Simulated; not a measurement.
# K2Nb2Se7Ag4S, r2SCAN: a self-consistent calculation at fixed positions

Program: an electronic-structure code (development build), plane waves with its own PAW datasets. The cell is a crystal's, with a point defect. It was generated, and needn't be a real material.

## Input

Lengths are in Å, energies in eV and positions fractional. Keys for the starting density, mixing and convergence are left out.

```yaml
crystal:
  lattice:
    - [-7.323709, 0.03755, -0.045763]
    - [0.033657, -0.049313, 5.737331]
    - [-0.02931, 9.305886, 2.78628]
  atoms:
    - { symbol: K, position: [0.715082, 0.473448, 0.377452] }
    - { symbol: K, position: [0.248853, 0.836678, 0.624514] }
    - { symbol: Nb, position: [0.760054, 0.014927, 0.764086] }
    - { symbol: Nb, position: [0.244516, 0.726299, 0.210914] }
    - { symbol: Se, position: [0.771108, 0.634716, 0.004259] }
    - { symbol: Se, position: [0.242914, 0.619683, 0.008323] }
    - { symbol: Ag, position: [0.765408, 0.485839, 0.775758] }
    - { symbol: Ag, position: [0.218339, 0.231669, 0.215918] }
    - { symbol: Se, position: [0.001038, 0.235405, 0.792778] }
    - { symbol: Se, position: [0.963071, 0.015336, 0.214382] }
    - { symbol: S, position: [0.500958, 0.250504, 0.7783] }
    - { symbol: Se, position: [0.517179, 0.057136, 0.197284] }
    - { symbol: Ag, position: [0.012593, 0.885911, 0.019545] }
    - { symbol: Ag, position: [0.492539, 0.885514, 0.982724] }
    - { symbol: Se, position: [0.740692, 0.886234, 0.564459] }
    - { symbol: Se, position: [0.240087, 0.423591, 0.423901] }
kpoints:
  mp_grid: { grid: [3, 3, 2], shift: [0.5, 0.5, 0.5] }
magnetization:
  spin_polarized: false
scf:
  occupations: { method: fermi_dirac }
  lower_state_search: "off"
hamiltonian:
  pseudopotentials: { kind: paw }
  xc: r2scan
basis:
  ecutwfc: 500
```

## Result

- Free energy: -81886.5695 eV per cell, -5117.9106 eV per atom (its zero depends on the PAW datasets)
- Energy extrapolated to zero smearing: -81886.5689 eV per cell
- Valence electrons: 238
- k-points at the start of the run: 9
- Spin: not polarised

Electrons near each atom are the smooth valence density's integral over a sphere (radii in Å: K 1.40, Nb 1.40, Se 1.40, Ag 1.40, S 1.32). The spheres may overlap, only waves up to 11 Å⁻¹ are summed, and the values aren't ionic charges.

| Atom | Electrons |
|---|---|
| K 1 | 7.80 |
| K 2 | 7.79 |
| Nb 3 | 11.79 |
| Nb 4 | 11.77 |
| Se 5 | 15.30 |
| Se 6 | 15.70 |
| Ag 7 | 18.51 |
| Ag 8 | 18.54 |
| Se 9 | 15.60 |
| Se 10 | 15.47 |
| S 11 | 5.47 |
| Se 12 | 15.11 |
| Ag 13 | 18.84 |
| Ag 14 | 18.47 |
| Se 15 | 15.28 |
| Se 16 | 15.24 |

Long-wave Fourier components of the smooth valence density, as its integral over the cell times exp(-iG·r), in electrons:

| h k l | d, Å | Re | Im |
|---|---|---|---|
| 0 0 1 | 9.329 | 51.2 | -11.2 |
| 1 0 0 | 7.323 | 16.5 | 2.72 |
| 1 0 1 | 5.788 | -45.2 | 0.17 |
| 1 0 -1 | 5.733 | 57.0 | -7.73 |
| 0 1 0 | 5.510 | 22.9 | 15.9 |
| 0 1 1 | 5.457 | 12.6 | 14.5 |
| 0 0 2 | 4.665 | -10.7 | -11.4 |
| 1 -1 0 | 4.434 | 10.3 | 16.9 |
| 1 -1 -1 | 4.393 | -8.74 | -0.02 |
| 1 1 0 | 4.373 | -11.0 | 1.89 |
| 1 1 1 | 4.358 | 27.5 | -8.44 |
| 0 1 -1 | 4.254 | 16.3 | 38.6 |
| 0 1 2 | 4.181 | 9.39 | 27.0 |
| 1 0 2 | 3.952 | -19.0 | -5.93 |

This state isn't known to be the ground state.
